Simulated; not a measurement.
# N6Cl4Cr2S4, PBE: a self-consistent calculation at fixed positions

Program: an electronic-structure code (development build), plane waves with its own PAW datasets. The cell is a known structure type with other elements put in, then strained and with its atoms displaced. It was generated, and needn't be a real material.

## Input

Lengths are in Å, energies in eV and positions fractional. Keys for the starting density, mixing and convergence are left out.

```yaml
crystal:
  lattice:
    - [5.886831, -0.072789, 0.052009]
    - [-1.033488, 6.927787, 0.047425]
    - [-1.250532, -0.827885, 7.433318]
  atoms:
    - { symbol: "N", position: [0.923281, 0.069429, 0.854289] }
    - { symbol: "N", position: [0.07093, 0.928522, 0.147294] }
    - { symbol: "N", position: [0.343881, 0.310842, 0.845802] }
    - { symbol: "N", position: [0.665442, 0.694058, 0.158359] }
    - { symbol: Cl, position: [0.370988, 0.886226, 0.823734] }
    - { symbol: Cl, position: [0.622546, 0.122465, 0.17367] }
    - { symbol: Cr, position: [0.240878, 0.154025, 0.989585] }
    - { symbol: Cr, position: [0.758324, 0.846662, 0.024462] }
    - { symbol: S, position: [0.264424, 0.37312, 0.65319] }
    - { symbol: S, position: [0.743611, 0.625347, 0.347392] }
    - { symbol: "N", position: [0.979238, 0.271416, 0.582908] }
    - { symbol: "N", position: [0.017907, 0.725113, 0.419508] }
    - { symbol: Cl, position: [0.193712, 0.377044, 0.20493] }
    - { symbol: Cl, position: [0.811844, 0.620772, 0.794893] }
    - { symbol: S, position: [0.824011, 0.129337, 0.672617] }
    - { symbol: S, position: [0.184568, 0.874785, 0.324285] }
kpoints:
  mp_grid: { grid: [3, 3, 3], shift: [0.0, 0.5, 0.5] }
magnetization:
  spin_polarized: false
scf:
  occupations: { method: fermi_dirac }
  lower_state_search: "off"
hamiltonian:
  pseudopotentials: { kind: paw }
  xc: pbe
basis:
  ecutwfc: 420
```

## Result

- Free energy: -16985.3361 eV per cell, -1061.5835 eV per atom (its zero depends on the PAW datasets)
- Energy extrapolated to zero smearing: -16985.1843 eV per cell
- Valence electrons: 110
- k-points at the start of the run: 14
- Spin: not polarised

Electrons near each atom are the smooth valence density's integral over a sphere (radii in Å: N 1.02, Cl 1.28, Cr 1.40, S 1.32). The spheres may overlap, only waves up to 11 Å⁻¹ are summed, and the values aren't ionic charges.

| Atom | Electrons |
|---|---|
| N 1 | 5.13 |
| N 2 | 5.20 |
| N 3 | 5.12 |
| N 4 | 5.28 |
| Cl 5 | 6.17 |
| Cl 6 | 6.18 |
| Cr 7 | 14.10 |
| Cr 8 | 14.36 |
| S 9 | 6.15 |
| S 10 | 6.30 |
| N 11 | 5.25 |
| N 12 | 5.17 |
| Cl 13 | 6.20 |
| Cl 14 | 6.17 |
| S 15 | 6.84 |
| S 16 | 6.62 |

Long-wave Fourier components of the smooth valence density, as its integral over the cell times exp(-iG·r), in electrons:

| h k l | d, Å | Re | Im |
|---|---|---|---|
| 0 0 1 | 7.451 | 27.0 | -1.09 |
| 0 1 0 | 6.877 | 18.2 | -0.37 |
| 1 0 0 | 5.728 | 12.8 | 0.05 |
| 0 1 -1 | 5.339 | 7.28 | 0.30 |
| 1 0 -1 | 4.967 | -9.97 | -0.21 |
| 1 -1 0 | 4.835 | 27.8 | -0.73 |
| 0 1 1 | 4.809 | 31.3 | -0.80 |
| 1 0 1 | 4.209 | -4.81 | -0.12 |
| 1 -1 -1 | 4.192 | 29.8 | 0.82 |
| 1 1 0 | 4.066 | -21.2 | 0.34 |
| 1 -1 1 | 3.932 | 15.3 | -1.13 |
| 1 1 -1 | 3.879 | -22.8 | -0.73 |
| 0 0 2 | 3.725 | 0.57 | -1.89 |
| 0 2 0 | 3.438 | -14.2 | 0.05 |

This state isn't known to be the ground state.
